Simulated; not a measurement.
# Rh, PBE: a self-consistent calculation at fixed positions

Program: an electronic-structure code (development build), plane waves with its own PAW datasets. The system is an isolated atom, molecule or cluster in a periodic box.

## Input

Lengths are in Å, energies in eV and positions fractional. Keys for the starting density, mixing and convergence are left out.

```yaml
crystal:
  lattice:
    - [9.60444, 0.0, 0.0]
    - [0.0, 9.60444, 0.0]
    - [0.0, 0.0, 9.60444]
  atoms:
    - { symbol: Rh, position: [0.5, 0.5, 0.5], spin: 3.0 }
kpoints:
  mp_grid: { grid: [1, 1, 1], shift: [0.0, 0.0, 0.0] }
magnetization:
  spin_polarized: true
scf:
  occupations: { method: fermi_dirac, width: 0.0621 }
hamiltonian:
  pseudopotentials: { kind: paw }
  xc: pbe
basis:
  ecutwfc: 420
```

## Result

- Free energy: -6397.1794 eV per cell, -6397.1794 eV per atom (its zero depends on the PAW datasets)
- Energy extrapolated to zero smearing: -6397.1592 eV per cell
- Valence electrons: 17
- k-points at the start of the run: 1 (the crystal's symmetry wasn't imposed)
- Spin: collinear
- Total spin moment of the cell: about 2.8 μB

Electrons near each atom are the smooth valence density's integral over a sphere (radii in Å: Rh 1.40). The spheres may overlap, only waves up to 11 Å⁻¹ are summed, and the values aren't ionic charges. The spin moments are the program's own, from other spheres that don't overlap.

| Atom | Electrons | Spin moment, μB |
|---|---|---|
| Rh 1 | 15.59 | 2.82 |

Long-wave Fourier components of the smooth valence density, as its integral over the cell times exp(-iG·r), in electrons:

| h k l | d, Å | Re | Im |
|---|---|---|---|
| 0 0 1 | 9.604 | -16.1 | 0.00 |
| 0 1 0 | 9.604 | -16.1 | 0.00 |
| 1 0 0 | 9.604 | -16.1 | 0.00 |
| 0 1 1 | 6.791 | 15.3 | 0.00 |
| 0 1 -1 | 6.791 | 15.3 | 0.00 |
| 1 0 1 | 6.791 | 15.3 | 0.00 |
| 1 0 -1 | 6.791 | 15.3 | 0.00 |
| 1 1 0 | 6.791 | 15.3 | 0.00 |
| 1 -1 0 | 6.791 | 15.3 | 0.00 |
| 1 1 1 | 5.545 | -14.6 | 0.00 |
| 1 1 -1 | 5.545 | -14.6 | 0.00 |
| 1 -1 1 | 5.545 | -14.6 | 0.00 |
| 1 -1 -1 | 5.545 | -14.6 | 0.00 |
| 0 0 2 | 4.802 | 13.9 | 0.00 |

This state isn't known to be the ground state.
